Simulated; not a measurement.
# NiTi, PBE: a self-consistent calculation at fixed positions

Program: an electronic-structure code (development build), plane waves with its own PAW datasets. The cell is a known structure type with other elements put in, at an estimated volume. It was generated, and needn't be a real material.

## Input

Lengths are in Å, energies in eV and positions fractional. Keys for the starting density, mixing and convergence are left out.

```yaml
crystal:
  lattice:
    - [2.660152, 0.0, 0.0]
    - [0.0, 2.660152, 0.0]
    - [0.0, 0.0, 2.798284]
  atoms:
    - { symbol: Ni, position: [0.5, 0.5, 0.5] }
    - { symbol: Ti, position: [0.0, 0.0, 0.0] }
kpoints:
  mp_grid: { grid: [7, 7, 6], shift: [0.0, 0.0, 0.0] }
magnetization:
  spin_polarized: false
scf:
  occupations: { method: fermi_dirac, width: 0.1262 }
  lower_state_search: "off"
hamiltonian:
  pseudopotentials: { kind: paw }
  xc: pbe
basis:
  ecutwfc: 420
```

## Result

- Free energy: -8338.3903 eV per cell, -4169.1951 eV per atom (its zero depends on the PAW datasets)
- Energy extrapolated to zero smearing: -8338.3314 eV per cell
- Valence electrons: 30
- k-points at the start of the run: 40
- Spin: not polarised

Electrons near each atom are the smooth valence density's integral over a sphere (radii in Å: Ni 1.38, Ti 1.40). The spheres may overlap, only waves up to 11 Å⁻¹ are summed, and the values aren't ionic charges.

| Atom | Electrons |
|---|---|
| Ni 1 | 18.85 |
| Ti 2 | 12.04 |

Long-wave Fourier components of the smooth valence density, as its integral over the cell times exp(-iG·r), in electrons:

| h k l | d, Å | Re | Im |
|---|---|---|---|
| 0 0 1 | 2.798 | -6.19 | 0.00 |
| 0 1 0 | 2.660 | -6.15 | 0.00 |
| 1 0 0 | 2.660 | -6.15 | 0.00 |
| 0 1 1 | 1.928 | 14.7 | 0.00 |
| 0 1 -1 | 1.928 | 14.7 | 0.00 |
| 1 0 1 | 1.928 | 14.7 | 0.00 |
| 1 0 -1 | 1.928 | 14.7 | 0.00 |
| 1 1 0 | 1.881 | 14.3 | 0.00 |
| 1 -1 0 | 1.881 | 14.3 | 0.00 |
| 1 1 1 | 1.561 | -4.84 | 0.00 |
| 1 1 -1 | 1.561 | -4.84 | 0.00 |
| 1 -1 1 | 1.561 | -4.84 | 0.00 |
| 1 -1 -1 | 1.561 | -4.84 | 0.00 |
| 0 0 2 | 1.399 | 9.65 | 0.00 |

This state isn't known to be the ground state.
